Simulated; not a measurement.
# AsGe, PBE: a self-consistent calculation at fixed positions

Program: an electronic-structure code (development build), plane waves with its own PAW datasets. The cell matches entry 1528444 of the Crystallography Open Database, at 1.029 times its volume per atom.

## Input

Lengths are in Å, energies in eV and positions fractional. Keys for the starting density, mixing and convergence are left out.

```yaml
crystal:
  lattice:
    - [0.0, 3.750337, 0.0]
    - [3.750337, 0.0, 0.0]
    - [1.875168, 1.875168, -2.943737]
  atoms:
    - { symbol: As, position: [0.414, 0.414, 0.172] }
    - { symbol: Ge, position: [0.0, 0.0, 0.0] }
kpoints:
  mp_grid: { grid: [6, 6, 6], shift: [0.0, 0.0, 0.0] }
magnetization:
  spin_polarized: false
scf:
  occupations: { method: gaussian, width: 0.1331 }
  lower_state_search: "off"
hamiltonian:
  pseudopotentials: { kind: paw }
  xc: pbe
basis:
  ecutwfc: 420
```

## Result

- Free energy: -9150.9426 eV per cell, -4575.4713 eV per atom (its zero depends on the PAW datasets)
- Energy extrapolated to zero smearing: -9150.9378 eV per cell
- Valence electrons: 29
- k-points at the start of the run: 30
- Spin: not polarised

Electrons near each atom are the smooth valence density's integral over a sphere (radii in Å: As 1.40, Ge 1.40). The spheres may overlap, only waves up to 11 Å⁻¹ are summed, and the values aren't ionic charges.

| Atom | Electrons |
|---|---|
| As 1 | 14.06 |
| Ge 2 | 12.87 |

Long-wave Fourier components of the smooth valence density, as its integral over the cell times exp(-iG·r), in electrons:

| h k l | d, Å | Re | Im |
|---|---|---|---|
| 0 1 0 | 3.163 | 1.01 | -5.33 |
| 1 0 0 | 3.163 | 1.01 | -5.33 |
| 0 1 1 | 3.163 | 1.01 | 5.33 |
| 1 0 1 | 3.163 | 1.01 | 5.33 |
| 0 0 1 | 2.944 | 14.2 | -8.77 |
| 1 1 1 | 2.652 | 18.1 | 0.00 |
| 1 -1 0 | 2.652 | 18.1 | 0.00 |
| 1 1 0 | 1.970 | 10.5 | 6.18 |
| 1 -1 1 | 1.970 | 10.5 | -6.18 |
| 1 -1 -1 | 1.970 | 10.5 | 6.18 |
| 1 1 2 | 1.970 | 10.5 | -6.18 |
| 0 2 1 | 1.875 | 13.6 | 0.00 |
| 2 0 1 | 1.875 | 13.6 | 0.00 |
| 0 1 2 | 1.739 | 6.72 | 6.05 |

This state isn't known to be the ground state.
